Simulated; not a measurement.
# CuNiSn2, r2SCAN with spin-orbit coupling: a self-consistent calculation at fixed positions

Program: an electronic-structure code (development build), plane waves with its own PAW datasets. The cell is a known structure type with other elements put in, at an estimated volume. It was generated, and needn't be a real material.

## Input

Lengths are in Å, energies in eV and positions fractional. Keys for the starting density, mixing and convergence are left out.

```yaml
crystal:
  lattice:
    - [3.982087, 0.0, 0.0]
    - [-1.991044, 3.44859, 0.0]
    - [0.0, 0.0, 5.050792]
  atoms:
    - { symbol: Cu, position: [0.0, 0.0, 0.0] }
    - { symbol: Ni, position: [0.0, 0.0, 0.5] }
    - { symbol: Sn, position: [0.33333, 0.66667, 0.2703] }
    - { symbol: Sn, position: [0.66667, 0.33333, 0.7297] }
kpoints:
  mp_grid: { grid: [5, 5, 4], shift: [0.0, 0.0, 0.0] }
magnetization:
  noncollinear: true
  spin_orbit: true
scf:
  occupations: { method: gaussian, width: 0.1946 }
hamiltonian:
  pseudopotentials: { kind: paw_fr }
  xc: r2scan
basis:
  ecutwfc: 500
```

## Result

- Free energy: -24530.5903 eV per cell, -6132.6476 eV per atom (its zero depends on the PAW datasets)
- Energy extrapolated to zero smearing: -24530.5760 eV per cell
- Valence electrons: 65
- k-points at the start of the run: 17
- Spin: spinor wavefunctions, with every site's spin moment under 0.01 μB

Electrons near each atom are the smooth valence density's integral over a sphere (radii in Å: Cu 1.40, Ni 1.38, Sn 1.40). The spheres may overlap, only waves up to 11 Å⁻¹ are summed, and the values aren't ionic charges.

| Atom | Electrons |
|---|---|
| Cu 1 | 18.75 |
| Ni 2 | 17.98 |
| Sn 3 | 12.43 |
| Sn 4 | 12.43 |

Long-wave Fourier components of the smooth valence density, as its integral over the cell times exp(-iG·r), in electrons:

| h k l | d, Å | Re | Im |
|---|---|---|---|
| 0 0 1 | 5.051 | -1.92 | 0.00 |
| 1 0 0 | 3.449 | 20.9 | 0.00 |
| 1 -1 0 | 3.449 | 20.9 | 0.00 |
| 0 1 0 | 3.449 | 20.9 | 0.00 |
| 1 0 1 | 2.848 | -11.4 | 0.00 |
| 1 0 -1 | 2.848 | 15.2 | 0.00 |
| 1 -1 1 | 2.848 | 15.2 | 0.00 |
| 1 -1 -1 | 2.848 | -11.4 | 0.00 |
| 0 1 1 | 2.848 | 15.2 | 0.00 |
| 0 1 -1 | 2.848 | -11.4 | 0.00 |
| 0 0 2 | 2.525 | 12.3 | 0.00 |
| 0 1 2 | 2.038 | 25.0 | 0.00 |
| 0 1 -2 | 2.038 | 29.7 | 0.00 |
| 1 0 2 | 2.038 | 29.7 | 0.00 |

This state isn't known to be the ground state.
